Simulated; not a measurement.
# W2Os6, PBE with spin-orbit coupling: a self-consistent calculation at fixed positions

Program: an electronic-structure code (development build), plane waves with its own PAW datasets. The cell is a known structure type with other elements put in, at an estimated volume. It was generated, and needn't be a real material.

## Input

Lengths are in Å, energies in eV and positions fractional. Keys for the starting density, mixing and convergence are left out.

```yaml
crystal:
  lattice:
    - [5.440607, 0.0, 0.0]
    - [-2.720303, 4.711707, 0.0]
    - [0.0, 0.0, 4.340114]
  atoms:
    - { symbol: W, position: [0.3333, 0.6667, 0.25] }
    - { symbol: W, position: [0.6666, 0.3333, 0.75] }
    - { symbol: Os, position: [0.833, 0.666, 0.25] }
    - { symbol: Os, position: [0.167, 0.833, 0.75] }
    - { symbol: Os, position: [0.334, 0.167, 0.25] }
    - { symbol: Os, position: [0.167, 0.334, 0.75] }
    - { symbol: Os, position: [0.833, 0.167, 0.25] }
    - { symbol: Os, position: [0.666, 0.833, 0.75] }
kpoints:
  mp_grid: { grid: [4, 4, 4], shift: [0.0, 0.0, 0.5] }
magnetization:
  noncollinear: true
  spin_orbit: true
scf:
  occupations: { method: fermi_dirac }
hamiltonian:
  pseudopotentials: { kind: paw_fr }
  xc: pbe
basis:
  ecutwfc: 420
```

## Result

- Free energy: -89302.1301 eV per cell, -11162.7663 eV per atom (its zero depends on the PAW datasets)
- Energy extrapolated to zero smearing: -89302.0344 eV per cell
- Valence electrons: 124
- k-points at the start of the run: 14
- Spin: spinor wavefunctions, with every site's spin moment under 0.01 μB

Electrons near each atom are the smooth valence density's integral over a sphere (radii in Å: W 1.40, Os 1.40). The spheres may overlap, only waves up to 11 Å⁻¹ are summed, and the values aren't ionic charges.

| Atom | Electrons |
|---|---|
| W 1 | 12.92 |
| W 2 | 12.92 |
| Os 3 | 15.30 |
| Os 4 | 15.30 |
| Os 5 | 15.30 |
| Os 6 | 15.30 |
| Os 7 | 15.30 |
| Os 8 | 15.30 |

Long-wave Fourier components of the smooth valence density, as its integral over the cell times exp(-iG·r), in electrons:

| h k l | d, Å | Re | Im |
|---|---|---|---|
| 0 1 0 | 4.712 | 1.75 | 0.00 |
| 1 0 0 | 4.712 | 1.74 | 0.00 |
| 1 -1 0 | 4.712 | 1.74 | 0.00 |
| 0 1 1 | 3.192 | -3.17 | 0.00 |
| 0 1 -1 | 3.192 | 3.17 | 0.00 |
| 1 0 1 | 3.192 | 3.17 | 0.00 |
| 1 0 -1 | 3.192 | -3.17 | 0.00 |
| 1 -1 1 | 3.192 | -3.17 | 0.00 |
| 1 -1 -1 | 3.192 | 3.17 | 0.00 |
| 1 1 0 | 2.720 | -3.25 | 0.00 |
| 1 -2 0 | 2.720 | -3.25 | 0.00 |
| 2 -1 0 | 2.720 | -3.25 | 0.01 |
| 0 2 0 | 2.356 | -25.2 | 0.00 |
| 2 0 0 | 2.356 | -25.2 | 0.00 |

This state isn't known to be the ground state.
